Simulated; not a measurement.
# CoBr2, PBE: a self-consistent calculation at fixed positions

Program: an electronic-structure code (development build), plane waves with its own PAW datasets. The cell is strained, with displaced atoms. It was generated, and needn't be a real material.

## Input

Lengths are in Å, energies in eV and positions fractional. Keys for the starting density, mixing and convergence are left out.

```yaml
crystal:
  lattice:
    - [1.884223, 3.31343, 0.01141]
    - [-1.921076, 3.334707, 0.021229]
    - [-0.016248, 0.031183, 6.373158]
  atoms:
    - { symbol: Co, position: [0.028232, 0.957333, 0.984264] }
    - { symbol: Br, position: [0.348196, 0.332412, 0.244211] }
    - { symbol: Br, position: [0.638633, 0.652289, 0.741239] }
kpoints:
  mp_grid: { grid: [6, 5, 3], shift: [0.0, 0.0, 0.5] }
magnetization:
  spin_polarized: false
scf:
  occupations: { method: fermi_dirac }
  lower_state_search: "off"
hamiltonian:
  pseudopotentials: { kind: paw }
  xc: pbe
basis:
  ecutwfc: 420
```

## Result

- Free energy: -10692.2654 eV per cell, -3564.0885 eV per atom (its zero depends on the PAW datasets)
- Energy extrapolated to zero smearing: -10692.1620 eV per cell
- Valence electrons: 31
- k-points at the start of the run: 46
- Spin: not polarised

Electrons near each atom are the smooth valence density's integral over a sphere (radii in Å: Co 1.39, Br 1.40). The spheres may overlap, only waves up to 11 Å⁻¹ are summed, and the values aren't ionic charges.

| Atom | Electrons |
|---|---|
| Co 1 | 15.98 |
| Br 2 | 5.95 |
| Br 3 | 5.98 |

Long-wave Fourier components of the smooth valence density, as the integral over the cell of the density times exp(-iG·r), in electrons:

| h k l | d, Å | Re | Im |
|---|---|---|---|
| 0 0 1 | 6.373 | 15.5 | 1.52 |
| 1 1 0 | 3.324 | 10.8 | 0.99 |
| 0 1 0 | 3.318 | 9.06 | 3.31 |
| 1 0 0 | 3.287 | 8.82 | -2.48 |
| 0 0 2 | 3.186 | 6.39 | 1.98 |
| 1 1 1 | 2.959 | 17.3 | 3.04 |
| 0 1 1 | 2.954 | 6.99 | 4.06 |
| 1 1 -1 | 2.935 | 7.31 | -0.33 |
| 0 1 -1 | 2.932 | 16.7 | 2.09 |
| 1 0 1 | 2.922 | 8.11 | -1.36 |
| 1 0 -1 | 2.921 | 16.1 | -3.40 |
| 1 1 2 | 2.312 | 11.2 | 3.23 |
| 0 1 2 | 2.309 | 11.1 | 5.06 |
| 1 1 -2 | 2.289 | 11.6 | -1.15 |

This state isn't known to be the ground state. Spin polarisation was switched off, and a magnetic state may lie much lower.
